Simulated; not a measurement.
# MnNi, PBE: a self-consistent calculation at fixed positions

Program: an electronic-structure code (development build), plane waves with its own PAW datasets. The cell is a known structure type with other elements put in, at an estimated volume, with no exact symmetry. It was generated, and needn't be a real material.

## Input

Lengths are in Å, energies in eV and positions fractional. Keys for the starting density, mixing and convergence are left out.

```yaml
crystal:
  lattice:
    - [3.7215617, 1.83850872, 1.77129644]
    - [1.90136131, 3.66069013, 1.68968547]
    - [1.92728459, 1.77341928, 3.67146791]
  atoms:
    - { symbol: Mn, position: [0.999540571, 0.98302343, 0.004841547], spin: 2.83, spin_axis: [0.93044, 0.14842, -0.33504] }
    - { symbol: Ni, position: [0.507292356, 0.465111902, 0.520563807], spin: 1.26, spin_axis: [0.22688, -0.135, -0.96452] }
kpoints:
  mp_grid: { grid: [8, 8, 8], shift: [0.5, 0.0, 0.5] }
magnetization:
  noncollinear: true
  spin_orbit: false
scf:
  occupations: { method: cold, width: 0.2208 }
hamiltonian:
  pseudopotentials: { kind: paw }
  xc: pbe
basis:
  ecutwfc: 420
```

## Result

The moments were held by a constraint that the input above leaves out: spin_locking {"lock_directions": true}.

- Free energy: -9738.1053 eV per cell, -4869.0527 eV per atom (its zero depends on the PAW datasets)
- Energy extrapolated to zero smearing: -9738.1069 eV per cell
- Valence electrons: 33
- k-points at the start of the run: 256
- Spin: spinor wavefunctions
- Total spin moment of the cell: about (3.1, 0.4, -1.6) μB

Electrons near each atom are the smooth valence density's integral over a sphere (radii in Å: Mn 1.40, Ni 1.38). The spheres may overlap, only waves up to 11 Å⁻¹ are summed, and the values aren't ionic charges. The spin moments are the program's own, under a smooth weight round each atom that overlaps its neighbours', so an atom can show some of a neighbour's spin and they needn't add up to the total.

| Atom | Electrons | Spin moment (x, y, z), μB |
|---|---|---|
| Mn 1 | 14.58 | 2.74, 0.44, -0.98 |
| Ni 2 | 17.70 | 0.18, -0.06, -0.54 |

Long-wave Fourier components of the smooth valence density, as the integral over the cell of the density times exp(-iG·r), in electrons:

| h k l | d, Å | Re | Im |
|---|---|---|---|
| 1 1 1 | 4.224 | -3.23 | 0.29 |
| 0 0 1 | 2.303 | -3.03 | 1.24 |
| 0 1 0 | 2.259 | -2.88 | -1.60 |
| 1 1 0 | 2.196 | 19.2 | 2.83 |
| 1 0 1 | 2.189 | 19.2 | -2.18 |
| 1 0 0 | 2.182 | -3.07 | 0.54 |
| 2 2 2 | 2.112 | 18.6 | 2.21 |
| 0 1 1 | 2.064 | 18.3 | 1.55 |
| 1 1 2 | 1.884 | 16.9 | -0.50 |
| 1 2 1 | 1.839 | 16.1 | 3.79 |
| 2 1 1 | 1.834 | 16.5 | 0.54 |
| 2 1 2 | 1.732 | -2.68 | 1.52 |
| 2 2 1 | 1.720 | -2.63 | -0.76 |
| 1 2 2 | 1.641 | -2.68 | -0.23 |
